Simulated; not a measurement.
# CsHgCl3, HSE06 with spin-orbit coupling: a self-consistent calculation at fixed positions

Program: an electronic-structure code (development build), plane waves with its own PAW datasets. The cell is strained, with displaced atoms. It was generated, and needn't be a real material.

## Input

Lengths are in Å, energies in eV and positions fractional. Keys for the starting density, mixing and convergence are left out.

```yaml
crystal:
  lattice:
    - [5.384183, -0.03244, -0.067475]
    - [-0.03244, 5.83868, 0.081853]
    - [-0.067475, 0.081853, 5.476974]
  atoms:
    - { symbol: Cs, position: [0.968538, 0.98698, 0.004062] }
    - { symbol: Hg, position: [0.491324, 0.518161, 0.507263] }
    - { symbol: Cl, position: [0.000651, 0.495798, 0.495988] }
    - { symbol: Cl, position: [0.455127, 0.992629, 0.502335] }
    - { symbol: Cl, position: [0.470758, 0.509122, 0.983919] }
kpoints:
  mp_grid: { grid: [2, 2, 2], shift: [0, 0, 0] }
magnetization:
  noncollinear: true
  spin_orbit: true
scf:
  occupations: { method: cold, width: 0.0255 }
hamiltonian:
  pseudopotentials: { kind: paw_fr }
  xc: hse06
basis:
  ecutwfc: 420
```

## Result

The hybrid ran on the mesh above. Its free energy and density were then corrected to a 4×3×4 mesh, by adding the change that a PBE run showed between the two meshes.

- Free energy: -22752.0646 eV per cell, -4550.4129 eV per atom (its zero depends on the PAW datasets)
- Valence electrons: 50
- k-points at the start of the run: 8
- Spin: spinor wavefunctions, with every site's spin moment under 0.01 μB

Electrons near each atom are the smooth valence density's integral over a sphere (radii in Å: Cs 1.40, Hg 1.40, Cl 1.28). The spheres may overlap, only waves up to 11 Å⁻¹ are summed, and the values aren't ionic charges.

| Atom | Electrons |
|---|---|
| Cs 1 | 6.67 |
| Hg 2 | 18.25 |
| Cl 3 | 6.20 |
| Cl 4 | 6.16 |
| Cl 5 | 6.21 |

Long-wave Fourier components of the smooth valence density, as its integral over the cell times exp(-iG·r), in electrons:

| h k l | d, Å | Re | Im |
|---|---|---|---|
| 0 1 0 | 5.837 | -16.6 | 2.96 |
| 0 0 1 | 5.474 | -16.5 | 1.15 |
| 1 0 0 | 5.383 | -16.2 | -2.41 |
| 0 1 1 | 4.051 | 14.6 | -2.28 |
| 1 -1 0 | 3.979 | 14.4 | 3.22 |
| 0 1 -1 | 3.937 | 14.6 | -0.06 |
| 1 1 0 | 3.935 | 14.6 | -0.69 |
| 1 0 -1 | 3.886 | 14.1 | 3.62 |
| 1 0 1 | 3.792 | 14.2 | 0.68 |
| 1 -1 -1 | 3.278 | 2.28 | -1.05 |
| 1 1 1 | 3.197 | 1.52 | 4.49 |
| 1 1 -1 | 3.193 | 1.46 | 2.57 |
| 1 -1 1 | 3.162 | 1.50 | 0.79 |
| 0 2 0 | 2.918 | 24.8 | -2.20 |

This state isn't known to be the ground state.
